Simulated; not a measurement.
# FeF6Rb2K, PBE: a self-consistent calculation at fixed positions

Program: an electronic-structure code (development build), plane waves with its own PAW datasets. The cell is strained, with displaced atoms. It was generated, and needn't be a real material.

## Input

Lengths are in Å, energies in eV and positions fractional. Keys for the starting density, mixing and convergence are left out.

```yaml
crystal:
  lattice:
    - [0.146794, 4.414384, 4.520345]
    - [4.625221, 0.089238, 4.577902]
    - [4.549291, 4.39601, 0.165169]
  atoms:
    - { symbol: Fe, position: [0.011118, 0.989779, 0.00339] }
    - { symbol: F, position: [0.795883, 0.199292, 0.229608] }
    - { symbol: F, position: [0.237871, 0.778666, 0.225032] }
    - { symbol: F, position: [0.221347, 0.796967, 0.778385] }
    - { symbol: F, position: [0.779183, 0.240139, 0.775308] }
    - { symbol: F, position: [0.189979, 0.213597, 0.788591] }
    - { symbol: F, position: [0.787298, 0.756263, 0.223659] }
    - { symbol: Rb, position: [0.23397, 0.250684, 0.266139] }
    - { symbol: Rb, position: [0.777076, 0.714551, 0.750713] }
    - { symbol: K, position: [0.490012, 0.512759, 0.49875] }
kpoints:
  mp_grid: { grid: [4, 4, 4], shift: [0.0, 0.0, 0.5] }
magnetization:
  spin_polarized: false
scf:
  occupations: { method: fermi_dirac }
  lower_state_search: "off"
hamiltonian:
  pseudopotentials: { kind: paw }
  xc: pbe
basis:
  ecutwfc: 420
```

## Result

- Free energy: -17410.9689 eV per cell, -1741.0969 eV per atom (its zero depends on the PAW datasets)
- Energy extrapolated to zero smearing: -17410.8349 eV per cell
- Valence electrons: 85
- k-points at the start of the run: 32
- Spin: not polarised

Electrons near each atom are the smooth valence density's integral over a sphere (radii in Å: Fe 1.40, F 0.96, Rb 1.40, K 1.40). The spheres may overlap, only waves up to 11 Å⁻¹ are summed, and the values aren't ionic charges.

| Atom | Electrons |
|---|---|
| Fe 1 | 16.35 |
| F 2 | 6.67 |
| F 3 | 6.69 |
| F 4 | 6.70 |
| F 5 | 6.67 |
| F 6 | 6.72 |
| F 7 | 6.67 |
| Rb 8 | 7.44 |
| Rb 9 | 7.45 |
| K 10 | 7.96 |

Long-wave Fourier components of the smooth valence density, as its integral over the cell times exp(-iG·r), in electrons:

| h k l | d, Å | Re | Im |
|---|---|---|---|
| 1 1 1 | 5.286 | 15.2 | -0.31 |
| 0 1 0 | 5.145 | 12.5 | 1.41 |
| 1 0 0 | 5.063 | 17.1 | -1.35 |
| 0 0 1 | 5.034 | 12.7 | -0.51 |
| 0 1 1 | 4.509 | 22.0 | -0.49 |
| 1 1 0 | 4.462 | 21.8 | -4.98 |
| 1 0 1 | 4.359 | 20.8 | 0.38 |
| 1 2 1 | 3.253 | 17.1 | -2.65 |
| 1 1 2 | 3.158 | 15.8 | 2.37 |
| 2 1 1 | 3.156 | 16.6 | -2.43 |
| 1 -1 0 | 3.111 | 15.4 | -1.69 |
| 1 0 -1 | 3.096 | 16.2 | -1.46 |
| 0 1 -1 | 3.082 | 14.9 | 1.55 |
| 1 2 2 | 2.764 | 1.78 | 0.94 |

This state isn't known to be the ground state.
